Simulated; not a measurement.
# V2F6, r2SCAN: a self-consistent calculation at fixed positions

Program: an electronic-structure code (development build), plane waves with its own PAW datasets. The cell matches entry 1000468 of the Crystallography Open Database, at 1.021 times its volume per atom.

## Input

Lengths are in Å, energies in eV and positions fractional. Keys for the starting density, mixing and convergence are left out.

```yaml
crystal:
  lattice:
    - [2.60175884, 1.50212305, 4.51011471]
    - [-2.60175884, 1.50212305, 4.51011471]
    - [0.0, -3.00425616, 4.51011471]
  atoms:
    - { symbol: V, position: [0.0, 0.0, 0.0], spin: 1.55 }
    - { symbol: V, position: [0.5, 0.5, 0.5], spin: 1.55 }
    - { symbol: F, position: [0.6501, 0.8499, 0.25], spin: 1.55 }
    - { symbol: F, position: [0.25, 0.6501, 0.8499], spin: 1.55 }
    - { symbol: F, position: [0.8499, 0.25, 0.6501], spin: 1.55 }
    - { symbol: F, position: [0.3499, 0.1501, 0.75], spin: 1.55 }
    - { symbol: F, position: [0.75, 0.3499, 0.1501], spin: 1.55 }
    - { symbol: F, position: [0.1501, 0.75, 0.3499], spin: 1.55 }
kpoints:
  mp_grid: { grid: [4, 4, 4], shift: [0.5, 0.5, 0.5] }
magnetization:
  spin_polarized: true
scf:
  occupations: { method: fermi_dirac }
hamiltonian:
  pseudopotentials: { kind: paw }
  xc: r2scan
basis:
  ecutwfc: 500
```

## Result

- Free energy: -10701.4809 eV per cell, -1337.6851 eV per atom (its zero depends on the PAW datasets)
- Valence electrons: 68
- Spin: collinear
- Total spin moment of the cell: about 4.0 μB

Electrons near each atom are the smooth valence density's integral over a sphere (radii in Å: V 1.40, F 0.96). The spheres may overlap, only waves up to 11 Å⁻¹ are summed, and the values aren't ionic charges. The spin moments are the program's own, from other spheres that don't overlap.

| Atom | Electrons | Spin moment, μB |
|---|---|---|
| V 1 | 12.73 | 1.56 |
| V 2 | 12.73 | 1.56 |
| F 3 | 6.77 | 0.01 |
| F 4 | 6.77 | 0.02 |
| F 5 | 6.77 | 0.01 |
| F 6 | 6.77 | 0.01 |
| F 7 | 6.77 | 0.02 |
| F 8 | 6.77 | 0.01 |

Long-wave Fourier components of the smooth valence density, as its integral over the cell times exp(-iG·r), in electrons:

| h k l | d, Å | Re | Im |
|---|---|---|---|
| 0 1 0 | 4.276 | -0.03 | 0.00 |
| 0 0 1 | 4.276 | 0.03 | 0.00 |
| 0 1 1 | 3.751 | 25.9 | 0.00 |
| 1 0 1 | 3.751 | 25.9 | 0.00 |
| 1 1 0 | 3.751 | 25.9 | 0.00 |
| 1 2 1 | 2.705 | 8.81 | 0.00 |
| 2 1 1 | 2.705 | 8.79 | 0.00 |
| 1 1 2 | 2.705 | 8.81 | 0.00 |
| 0 1 -1 | 2.602 | 1.54 | 0.00 |
| 1 0 -1 | 2.602 | 1.53 | 0.00 |
| 1 -1 0 | 2.602 | 1.53 | 0.00 |
| 2 2 1 | 2.320 | 0.04 | 0.00 |
| 2 1 2 | 2.320 | -0.04 | 0.00 |
| 2 2 2 | 2.255 | -13.9 | 0.00 |

This state isn't known to be the ground state.
